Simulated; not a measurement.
# Si2Zr2V2, r2SCAN: a self-consistent calculation at fixed positions

Program: an electronic-structure code (development build), plane waves with its own PAW datasets. The cell is a known structure type with other elements put in, at an estimated volume. It was generated, and needn't be a real material.

## Input

Lengths are in Å, energies in eV and positions fractional. Keys for the starting density, mixing and convergence are left out.

```yaml
crystal:
  lattice:
    - [3.308285, 0.0, 0.0]
    - [0.0, 3.308285, 0.0]
    - [0.0, 0.0, 8.511756]
  atoms:
    - { symbol: Si, position: [0.0, 0.0, 0.0] }
    - { symbol: Si, position: [0.5, 0.5, 0.0] }
    - { symbol: Zr, position: [0.0, 0.5, 0.225] }
    - { symbol: Zr, position: [0.5, 0.0, 0.775] }
    - { symbol: V, position: [0.0, 0.5, 0.636] }
    - { symbol: V, position: [0.5, 0.0, 0.364] }
kpoints:
  mp_grid: { grid: [5, 5, 2], shift: [0.0, 0.0, 0.0] }
magnetization:
  spin_polarized: false
scf:
  occupations: { method: fermi_dirac, width: 0.0614 }
  lower_state_search: "off"
hamiltonian:
  pseudopotentials: { kind: paw }
  xc: r2scan
basis:
  ecutwfc: 500
```

## Result

- Free energy: -15497.2140 eV per cell, -2582.8690 eV per atom (its zero depends on the PAW datasets)
- Energy extrapolated to zero smearing: -15497.1571 eV per cell
- Valence electrons: 58
- k-points at the start of the run: 12
- Spin: not polarised

Electrons near each atom are the smooth valence density's integral over a sphere (radii in Å: Si 1.40, Zr 1.40, V 1.40). The spheres may overlap, only waves up to 11 Å⁻¹ are summed, and the values aren't ionic charges.

| Atom | Electrons |
|---|---|
| Si 1 | 4.31 |
| Si 2 | 4.31 |
| Zr 3 | 10.77 |
| Zr 4 | 10.77 |
| V 5 | 12.12 |
| V 6 | 12.12 |

Long-wave Fourier components of the smooth valence density, as its integral over the cell times exp(-iG·r), in electrons:

| h k l | d, Å | Re | Im |
|---|---|---|---|
| 0 0 1 | 8.512 | -5.69 | 0.00 |
| 0 0 2 | 4.256 | -14.2 | 0.00 |
| 0 1 1 | 3.084 | 0.00 | -0.51 |
| 0 1 -1 | 3.084 | 0.00 | 0.51 |
| 1 0 1 | 3.084 | 0.00 | 0.51 |
| 1 0 -1 | 3.084 | 0.00 | -0.51 |
| 0 0 3 | 2.837 | 10.0 | 0.00 |
| 0 1 2 | 2.612 | 0.00 | 17.9 |
| 0 1 -2 | 2.612 | 0.00 | -17.9 |
| 1 0 2 | 2.612 | 0.00 | -17.9 |
| 1 0 -2 | 2.612 | 0.00 | 17.9 |
| 1 1 0 | 2.339 | -21.0 | 0.00 |
| 1 -1 0 | 2.339 | -21.0 | 0.00 |
| 1 1 1 | 2.256 | 7.72 | 0.00 |

This state isn't known to be the ground state.
